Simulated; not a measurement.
# B2H2, a composed functional: a self-consistent calculation at fixed positions

Program: an electronic-structure code (development build), plane waves with its own PAW datasets. The cell is a known structure type with other elements put in, then strained and with its atoms displaced. It was generated, and needn't be a real material.

## Input

Lengths are in Å, energies in eV and positions fractional. Keys for the starting density, mixing and convergence are left out.

```yaml
crystal:
  lattice:
    - [3.205681, -0.089665, 0.028879]
    - [-1.680493, 2.838569, -1.1e-05]
    - [0.040717, 0.023491, 4.440391]
  atoms:
    - { symbol: B, position: [0.31579, 0.657161, 0.077439] }
    - { symbol: B, position: [0.703847, 0.362057, 0.895387] }
    - { symbol: H, position: [0.310065, 0.607005, 0.343786] }
    - { symbol: H, position: [0.679625, 0.325844, 0.674942] }
kpoints:
  mp_grid: { grid: [4, 4, 3], shift: [0, 0, 0] }
magnetization:
  spin_polarized: false
scf:
  occupations: { method: fermi_dirac, width: 0.0422 }
hamiltonian:
  pseudopotentials: { kind: paw }
  xc:
    exchange: pbe
    correlation: pbe
    exx: [{ coeff: 0.179, omega: 0.773 }, { coeff: 0.042 }]
basis:
  ecutwfc: 420
```

## Result

The hybrid ran on the mesh above. Its free energy and density were then corrected to a 7×6×4 mesh, by adding the change that a PBE run showed between the two meshes.

- Free energy: -339.8358 eV per cell, -84.9590 eV per atom (its zero depends on the PAW datasets)
- Valence electrons: 8
- k-points at the start of the run: 26
- Spin: not polarised

Electrons near each atom are the smooth valence density's integral over a sphere (radii in Å: B 1.15, H 0.66). The spheres may overlap, only waves up to 11 Å⁻¹ are summed, and the values aren't ionic charges.

| Atom | Electrons |
|---|---|
| B 1 | 2.72 |
| B 2 | 2.96 |
| H 3 | 0.80 |
| H 4 | 1.00 |

Long-wave Fourier components of the smooth valence density, as its integral over the cell times exp(-iG·r), in electrons:

| h k l | d, Å | Re | Im |
|---|---|---|---|
| 0 0 1 | 4.440 | 2.46 | 0.34 |
| 1 -1 0 | 2.846 | -1.97 | 0.07 |
| 0 1 0 | 2.790 | -2.29 | -0.14 |
| 1 0 0 | 2.712 | -1.23 | 0.08 |
| 1 -1 1 | 2.408 | 1.19 | -0.31 |
| 1 -1 -1 | 2.385 | -2.19 | 0.27 |
| 0 1 1 | 2.374 | 1.05 | 0.17 |
| 0 1 -1 | 2.351 | -1.98 | 0.11 |
| 1 0 1 | 2.337 | -1.84 | -0.05 |
| 1 0 -1 | 2.293 | 1.59 | 0.06 |
| 0 0 2 | 2.220 | -0.27 | 0.15 |
| 1 -1 2 | 1.760 | -0.13 | 0.13 |
| 0 1 2 | 1.747 | 0.00 | 0.11 |
| 1 -1 -2 | 1.741 | 0.47 | 0.04 |

This state isn't known to be the ground state.
